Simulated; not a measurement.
# Yb6, r2SCAN: a self-consistent calculation at fixed positions

Program: an electronic-structure code (development build), plane waves with its own PAW datasets. The cell is a slab in vacuum. It was generated, and needn't be a real material.

## Input

Lengths are in Å, energies in eV and positions fractional. Keys for the starting density, mixing and convergence are left out.

```yaml
crystal:
  lattice:
    - [3.802714, 0.0, 0.0]
    - [0.077461, -6.299288, 0.0]
    - [0.0, 0.0, 21.392002]
  atoms:
    - { symbol: Yb, position: [0.703111, 0.294099, 0.117809] }
    - { symbol: Yb, position: [0.291996, 0.172585, 0.291758] }
    - { symbol: Yb, position: [0.776806, 0.253281, 0.443825] }
    - { symbol: Yb, position: [0.722373, 0.778972, 0.021368] }
    - { symbol: Yb, position: [0.243265, 0.758462, 0.181153] }
    - { symbol: Yb, position: [0.69615, 0.747079, 0.322276] }
kpoints:
  mp_grid: { grid: [5, 3, 1], shift: [0.0, 0.5, 0.0] }
magnetization:
  spin_polarized: false
scf:
  occupations: { method: fermi_dirac }
  lower_state_search: standard
hamiltonian:
  pseudopotentials: { kind: paw }
  xc: r2scan
basis:
  ecutwfc: 500
```

## Result

- Free energy: -82831.9235 eV per cell, -13805.3206 eV per atom (its zero depends on the PAW datasets)
- Energy extrapolated to zero smearing: -82831.6598 eV per cell
- Valence electrons: 144
- k-points at the start of the run: 8
- Spin: not polarised

Electrons near each atom are the smooth valence density's integral over a sphere (radii in Å: Yb 1.40). The spheres may overlap, only waves up to 11 Å⁻¹ are summed, and the values aren't ionic charges.

| Atom | Electrons |
|---|---|
| Yb 1 | 21.92 |
| Yb 2 | 21.97 |
| Yb 3 | 21.93 |
| Yb 4 | 21.94 |
| Yb 5 | 21.95 |
| Yb 6 | 21.98 |

Long-wave Fourier components of the smooth valence density, as its integral over the cell times exp(-iG·r), in electrons:

| h k l | d, Å | Re | Im |
|---|---|---|---|
| 0 0 1 | 21.392 | 12.2 | -93.4 |
| 0 0 2 | 10.696 | -7.37 | -1.96 |
| 0 0 3 | 7.131 | 12.2 | -19.4 |
| 0 1 0 | 6.299 | 8.43 | 2.97 |
| 0 1 1 | 6.043 | -0.11 | 23.2 |
| 0 1 -1 | 6.043 | -4.02 | 36.8 |
| 0 1 2 | 5.428 | 1.62 | -0.09 |
| 0 1 -2 | 5.428 | -14.0 | -16.4 |
| 0 0 4 | 5.348 | 2.56 | -11.6 |
| 0 1 3 | 4.721 | -9.90 | 37.3 |
| 0 1 -3 | 4.721 | 34.2 | 17.1 |
| 0 0 5 | 4.278 | -14.9 | -2.67 |
| 0 1 4 | 4.077 | 22.7 | 7.53 |
| 0 1 -4 | 4.077 | 1.99 | 22.8 |

This state isn't known to be the ground state.
